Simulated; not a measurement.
# Cs2Sm2Fe2S6, PBEsol: a self-consistent calculation at fixed positions

Program: an electronic-structure code (development build), plane waves with its own PAW datasets. The cell is a known structure type with other elements put in, at an estimated volume. It was generated, and needn't be a real material.

## Input

Lengths are in Å, energies in eV and positions fractional. Keys for the starting density, mixing and convergence are left out.

```yaml
crystal:
  lattice:
    - [4.112196, 0.0, 0.0]
    - [2.056098, -7.581675, 0.0]
    - [0.0, 0.0, -10.829227]
  atoms:
    - { symbol: Cs, position: [0.73992, 0.52016, 0.75] }
    - { symbol: Cs, position: [0.26008, 0.47984, 0.25] }
    - { symbol: Sm, position: [0.0, 0.0, 0.0] }
    - { symbol: Sm, position: [0.0, 0.0, 0.5] }
    - { symbol: Fe, position: [0.46059, 0.07882, 0.75] }
    - { symbol: Fe, position: [0.53941, 0.92118, 0.25] }
    - { symbol: S, position: [0.37968, 0.24064, 0.94265] }
    - { symbol: S, position: [0.62032, 0.75936, 0.44265] }
    - { symbol: S, position: [0.62032, 0.75936, 0.05735] }
    - { symbol: S, position: [0.37968, 0.24064, 0.55735] }
    - { symbol: S, position: [0.05425, 0.8915, 0.75] }
    - { symbol: S, position: [0.94575, 0.1085, 0.25] }
kpoints:
  mp_grid: { grid: [5, 3, 2], shift: [0.5, 0.0, 0.5] }
magnetization:
  spin_polarized: false
scf:
  occupations: { method: fermi_dirac }
  lower_state_search: "off"
hamiltonian:
  pseudopotentials: { kind: paw }
  xc: pbesol
basis:
  ecutwfc: 420
```

## Result

- Free energy: -41672.4674 eV per cell, -3472.7056 eV per atom (its zero depends on the PAW datasets)
- Energy extrapolated to zero smearing: -41671.5891 eV per cell
- Valence electrons: 118
- k-points at the start of the run: 8
- Spin: not polarised

Electrons near each atom are the smooth valence density's integral over a sphere (radii in Å: Cs 1.40, Sm 1.40, Fe 1.40, S 1.32). The spheres may overlap, only waves up to 11 Å⁻¹ are summed, and the values aren't ionic charges.

| Atom | Electrons |
|---|---|
| Cs 1 | 6.68 |
| Cs 2 | 6.68 |
| Sm 3 | 13.66 |
| Sm 4 | 13.66 |
| Fe 5 | 15.35 |
| Fe 6 | 15.35 |
| S 7 | 5.25 |
| S 8 | 5.25 |
| S 9 | 5.25 |
| S 10 | 5.25 |
| S 11 | 5.26 |
| S 12 | 5.26 |

Long-wave Fourier components of the smooth valence density, as its integral over the cell times exp(-iG·r), in electrons:

| h k l | d, Å | Re | Im |
|---|---|---|---|
| 0 1 0 | 7.582 | 49.7 | 0.00 |
| 0 1 1 | 6.211 | 13.0 | 0.00 |
| 0 1 -1 | 6.211 | -13.0 | 0.00 |
| 0 0 2 | 5.415 | -10.3 | 0.00 |
| 0 1 2 | 4.406 | 4.00 | 0.00 |
| 0 1 -2 | 4.406 | 4.00 | 0.00 |
| 1 0 0 | 3.969 | -8.15 | 0.00 |
| 1 1 0 | 3.969 | -8.15 | 0.00 |
| 0 2 0 | 3.791 | 30.4 | 0.00 |
| 1 0 1 | 3.727 | 3.44 | 0.00 |
| 1 0 -1 | 3.727 | -3.44 | 0.00 |
| 1 1 1 | 3.727 | -3.44 | 0.00 |
| 1 1 -1 | 3.727 | 3.44 | 0.00 |
| 0 2 1 | 3.578 | 16.7 | 0.00 |

This state isn't known to be the ground state.
